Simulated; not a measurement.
# Co3B2Hf, r2SCAN: a self-consistent calculation at fixed positions

Program: an electronic-structure code (development build), plane waves with its own PAW datasets. The cell is a crystal's, with a point defect. It was generated, and needn't be a real material.

## Input

Lengths are in Å, energies in eV and positions fractional. Keys for the starting density, mixing and convergence are left out.

```yaml
crystal:
  lattice:
    - [2.512302, 4.2598, 0.011236]
    - [-2.432735, 4.213862, -0.01862]
    - [0.018728, -0.002674, 3.076997]
  atoms:
    - { symbol: Co, position: [0.3334, 0.336225, 0.990527] }
    - { symbol: B, position: [0.671992, 0.659195, 0.01126] }
    - { symbol: Co, position: [0.49935, 0.49842, 0.499842] }
    - { symbol: Co, position: [0.495091, 0.993004, 0.50915] }
    - { symbol: B, position: [0.010752, 0.494004, 0.509225] }
    - { symbol: Hf, position: [0.998071, 0.999813, 0.992875] }
kpoints:
  mp_grid: { grid: [4, 4, 6], shift: [0.5, 0.5, 0.0] }
magnetization:
  spin_polarized: false
scf:
  occupations: { method: fermi_dirac }
  lower_state_search: "off"
hamiltonian:
  pseudopotentials: { kind: paw }
  xc: r2scan
basis:
  ecutwfc: 500
```

## Result

- Free energy: -31439.3764 eV per cell, -5239.8961 eV per atom (its zero depends on the PAW datasets)
- Energy extrapolated to zero smearing: -31439.2876 eV per cell
- Valence electrons: 83
- k-points at the start of the run: 48
- Spin: not polarised

Electrons near each atom are the smooth valence density's integral over a sphere (radii in Å: Co 1.39, B 1.15, Hf 1.40). The spheres may overlap, only waves up to 11 Å⁻¹ are summed, and the values aren't ionic charges.

| Atom | Electrons |
|---|---|
| Co 1 | 18.15 |
| B 2 | 2.91 |
| Co 3 | 17.76 |
| Co 4 | 17.65 |
| B 5 | 2.74 |
| Hf 6 | 23.84 |

Long-wave Fourier components of the smooth valence density, as its integral over the cell times exp(-iG·r), in electrons:

| h k l | d, Å | Re | Im |
|---|---|---|---|
| 1 0 0 | 4.305 | -14.5 | -11.2 |
| 1 1 0 | 4.236 | 10.9 | 10.4 |
| 0 1 0 | 4.236 | 10.2 | -10.3 |
| 0 0 1 | 3.077 | 4.83 | 2.26 |
| 1 0 1 | 2.515 | 31.5 | -8.59 |
| 0 1 -1 | 2.503 | 9.06 | -10.2 |
| 1 0 -1 | 2.492 | 30.0 | -8.14 |
| 1 1 -1 | 2.492 | 10.6 | 10.3 |
| 1 1 1 | 2.487 | 9.33 | 9.60 |
| 0 1 1 | 2.476 | 10.2 | -8.25 |
| 2 1 0 | 2.472 | 26.2 | 1.32 |
| 1 -1 0 | 2.472 | 26.2 | 0.57 |
| 1 2 0 | 2.433 | 5.43 | -1.73 |
| 2 0 0 | 2.153 | 28.5 | 9.12 |

This state isn't known to be the ground state.
